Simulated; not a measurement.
# Mg2P2N, r2SCAN: a self-consistent calculation at fixed positions

Program: an electronic-structure code (development build), plane waves with its own PAW datasets. The cell is a known structure type with other elements put in, at an estimated volume. It was generated, and needn't be a real material.

## Input

Lengths are in Å, energies in eV and positions fractional. Keys for the starting density, mixing and convergence are left out.

```yaml
crystal:
  lattice:
    - [0.0, 4.238519, 0.0]
    - [4.238519, 0.0, 0.0]
    - [2.119259, 2.119259, -5.141587]
  atoms:
    - { symbol: Mg, position: [0.75, 0.25, 0.5] }
    - { symbol: Mg, position: [0.25, 0.75, 0.5] }
    - { symbol: P, position: [0.386, 0.386, 0.228] }
    - { symbol: P, position: [0.614, 0.614, 0.772] }
    - { symbol: "N", position: [0.0, 0.0, 0.0] }
kpoints:
  mp_grid: { grid: [5, 5, 4], shift: [0.0, 0.0, 0.0] }
magnetization:
  spin_polarized: false
scf:
  occupations: { method: gaussian, width: 0.1073 }
  lower_state_search: "off"
hamiltonian:
  pseudopotentials: { kind: paw }
  xc: r2scan
basis:
  ecutwfc: 500
```

## Result

- Free energy: -5751.3367 eV per cell, -1150.2673 eV per atom (its zero depends on the PAW datasets)
- Energy extrapolated to zero smearing: -5751.3225 eV per cell
- Valence electrons: 35
- k-points at the start of the run: 33
- Spin: not polarised

Electrons near each atom are the smooth valence density's integral over a sphere (radii in Å: Mg 1.40, P 1.39, N 1.02). The spheres may overlap, only waves up to 11 Å⁻¹ are summed, and the values aren't ionic charges.

| Atom | Electrons |
|---|---|
| Mg 1 | 9.12 |
| Mg 2 | 9.12 |
| P 3 | 4.50 |
| P 4 | 4.50 |
| N 5 | 4.17 |

Long-wave Fourier components of the smooth valence density, as its integral over the cell times exp(-iG·r), in electrons:

| h k l | d, Å | Re | Im |
|---|---|---|---|
| 0 0 1 | 5.142 | -11.7 | 0.00 |
| 0 1 0 | 3.919 | -0.14 | 0.00 |
| 0 1 1 | 3.919 | -0.14 | 0.00 |
| 1 0 0 | 3.919 | -0.14 | 0.00 |
| 1 0 1 | 3.919 | -0.14 | 0.00 |
| 1 1 1 | 2.997 | -7.45 | 0.00 |
| 1 -1 0 | 2.997 | -7.45 | 0.00 |
| 0 1 2 | 2.665 | 4.59 | 0.00 |
| 0 1 -1 | 2.665 | 4.59 | 0.00 |
| 1 0 2 | 2.665 | 4.59 | 0.00 |
| 1 0 -1 | 2.665 | 4.59 | 0.00 |
| 1 1 0 | 2.589 | 16.3 | 0.00 |
| 1 1 2 | 2.589 | 16.3 | 0.00 |
| 1 -1 1 | 2.589 | 16.3 | 0.00 |

This state isn't known to be the ground state.
